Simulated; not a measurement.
# PtCs2Cl6, PBE: a self-consistent calculation at fixed positions

Program: an electronic-structure code (development build), plane waves with its own PAW datasets. The cell is a slab in vacuum. It was generated, and needn't be a real material.

## Input

Lengths are in Å, energies in eV and positions fractional. Keys for the starting density, mixing and convergence are left out.

```yaml
crystal:
  lattice:
    - [7.485387, 0.0, 0.0]
    - [3.830047, 6.316931, 0.0]
    - [0.0, 0.0, 20.10531328]
  atoms:
    - { symbol: Pt, position: [0.140512, 0.179493, 0.49664411] }
    - { symbol: Cs, position: [0.464012, 0.528158, 0.57722619] }
    - { symbol: Cs, position: [0.828591, 0.836054, 0.42277382] }
    - { symbol: Cl, position: [0.444017, 0.03318, 0.56497257] }
    - { symbol: Cl, position: [0.303791, 0.334125, 0.42523997] }
    - { symbol: Cl, position: [0.851881, 0.331728, 0.42542234] }
    - { symbol: Cl, position: [0.986182, 0.027346, 0.56771438] }
    - { symbol: Cl, position: [0.976594, 0.501493, 0.56580584] }
    - { symbol: Cl, position: [0.302298, 0.873223, 0.42653828] }
kpoints:
  mp_grid: { grid: [3, 3, 1], shift: [0.0, 0.5, 0.0] }
magnetization:
  spin_polarized: false
scf:
  occupations: { method: fermi_dirac, width: 0.0407 }
  lower_state_search: "off"
hamiltonian:
  pseudopotentials: { kind: paw }
  xc: pbe
efield:
  axis: 3
  dipole_correction: true
  amplitude: 0.298
basis:
  ecutwfc: 420
```

## Result

- Free energy: -30352.4623 eV per cell, -3372.4958 eV per atom (its zero depends on the PAW datasets)
- Energy extrapolated to zero smearing: -30352.4623 eV per cell
- Valence electrons: 78
- k-points at the start of the run: 5
- Spin: not polarised

Electrons near each atom are the smooth valence density's integral over a sphere (radii in Å: Pt 1.40, Cs 1.40, Cl 1.28). The spheres may overlap, only waves up to 11 Å⁻¹ are summed, and the values aren't ionic charges.

| Atom | Electrons |
|---|---|
| Pt 1 | 16.84 |
| Cs 2 | 6.67 |
| Cs 3 | 6.68 |
| Cl 4 | 6.19 |
| Cl 5 | 6.13 |
| Cl 6 | 6.21 |
| Cl 7 | 6.14 |
| Cl 8 | 6.15 |
| Cl 9 | 6.18 |

Long-wave Fourier components of the smooth valence density, as the integral over the cell of the density times exp(-iG·r), in electrons:

| h k l | d, Å | Re | Im |
|---|---|---|---|
| 0 0 1 | 20.105 | -70.7 | -1.43 |
| 0 0 2 | 10.053 | 51.3 | 2.12 |
| 0 0 3 | 6.702 | -26.6 | -1.76 |
| 1 1 0 | 6.479 | -8.23 | -16.8 |
| 1 0 0 | 6.401 | 12.7 | -15.1 |
| 0 1 0 | 6.317 | 7.65 | -15.8 |
| 1 1 1 | 6.167 | 8.42 | 18.4 |
| 1 1 -1 | 6.167 | 7.88 | 14.5 |
| 1 0 1 | 6.099 | -11.9 | 12.8 |
| 1 0 -1 | 6.099 | -12.8 | 16.5 |
| 0 1 1 | 6.027 | -7.75 | 14.0 |
| 0 1 -1 | 6.027 | -7.47 | 17.0 |
| 1 1 2 | 5.446 | -8.17 | -18.3 |
| 1 1 -2 | 5.446 | -7.57 | -12.4 |

This state isn't known to be the ground state.
